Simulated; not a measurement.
# Zn2Pd2, PBEsol with spin-orbit coupling: a self-consistent calculation at fixed positions

Program: an electronic-structure code (development build), plane waves with its own PAW datasets. The cell matches entry 1538775 of the Crystallography Open Database, at 0.996 times its volume per atom.

## Input

Lengths are in Å, energies in eV and positions fractional. Keys for the starting density, mixing and convergence are left out.

```yaml
crystal:
  lattice:
    - [4.095027, 0.0, 0.0]
    - [0.0, 4.095027, 0.0]
    - [0.0, 0.0, 3.341941]
  atoms:
    - { symbol: Zn, position: [0.0, 0.5, 0.5] }
    - { symbol: Zn, position: [0.5, 0.0, 0.5] }
    - { symbol: Pd, position: [0.0, 0.0, 0.0], spin: 1, spin_axis: [0.0, 0.0, 1.0] }
    - { symbol: Pd, position: [0.5, 0.5, 0.0], spin: 1, spin_axis: [0.0, 0.0, 1.0] }
kpoints:
  mp_grid: { grid: [5, 5, 5], shift: [0.5, 0.5, 0.0] }
magnetization:
  noncollinear: true
  spin_orbit: true
scf:
  occupations: { method: gaussian, width: 0.1278 }
hamiltonian:
  pseudopotentials: { kind: paw_fr }
  xc: pbesol
basis:
  ecutwfc: 420
```

## Result

- Free energy: -20381.6205 eV per cell, -5095.4051 eV per atom (its zero depends on the PAW datasets)
- Energy extrapolated to zero smearing: -20381.6193 eV per cell
- Valence electrons: 60
- k-points at the start of the run: 18
- Spin: spinor wavefunctions, with every site's spin moment under 0.01 μB

Electrons near each atom are the smooth valence density's integral over a sphere (radii in Å: Zn 1.40, Pd 1.40). The spheres may overlap, only waves up to 11 Å⁻¹ are summed, and the values aren't ionic charges.

| Atom | Electrons |
|---|---|
| Zn 1 | 11.45 |
| Zn 2 | 11.45 |
| Pd 3 | 17.43 |
| Pd 4 | 17.43 |

Long-wave Fourier components of the smooth valence density, as its integral over the cell times exp(-iG·r), in electrons:

| h k l | d, Å | Re | Im |
|---|---|---|---|
| 0 0 1 | 3.342 | 7.37 | 0.00 |
| 1 1 0 | 2.896 | 6.09 | 0.00 |
| 1 -1 0 | 2.896 | 6.09 | 0.00 |
| 1 1 1 | 2.188 | 30.4 | 0.00 |
| 1 1 -1 | 2.188 | 30.4 | 0.00 |
| 1 -1 1 | 2.188 | 30.4 | 0.00 |
| 1 -1 -1 | 2.188 | 30.4 | 0.00 |
| 0 2 0 | 2.047 | 28.2 | 0.00 |
| 2 0 0 | 2.047 | 28.2 | 0.00 |
| 0 2 1 | 1.746 | 0.44 | 0.00 |
| 0 2 -1 | 1.746 | 0.44 | 0.00 |
| 2 0 1 | 1.746 | 0.44 | 0.00 |
| 2 0 -1 | 1.746 | 0.44 | 0.00 |
| 0 0 2 | 1.671 | 21.5 | 0.00 |

This state isn't known to be the ground state.
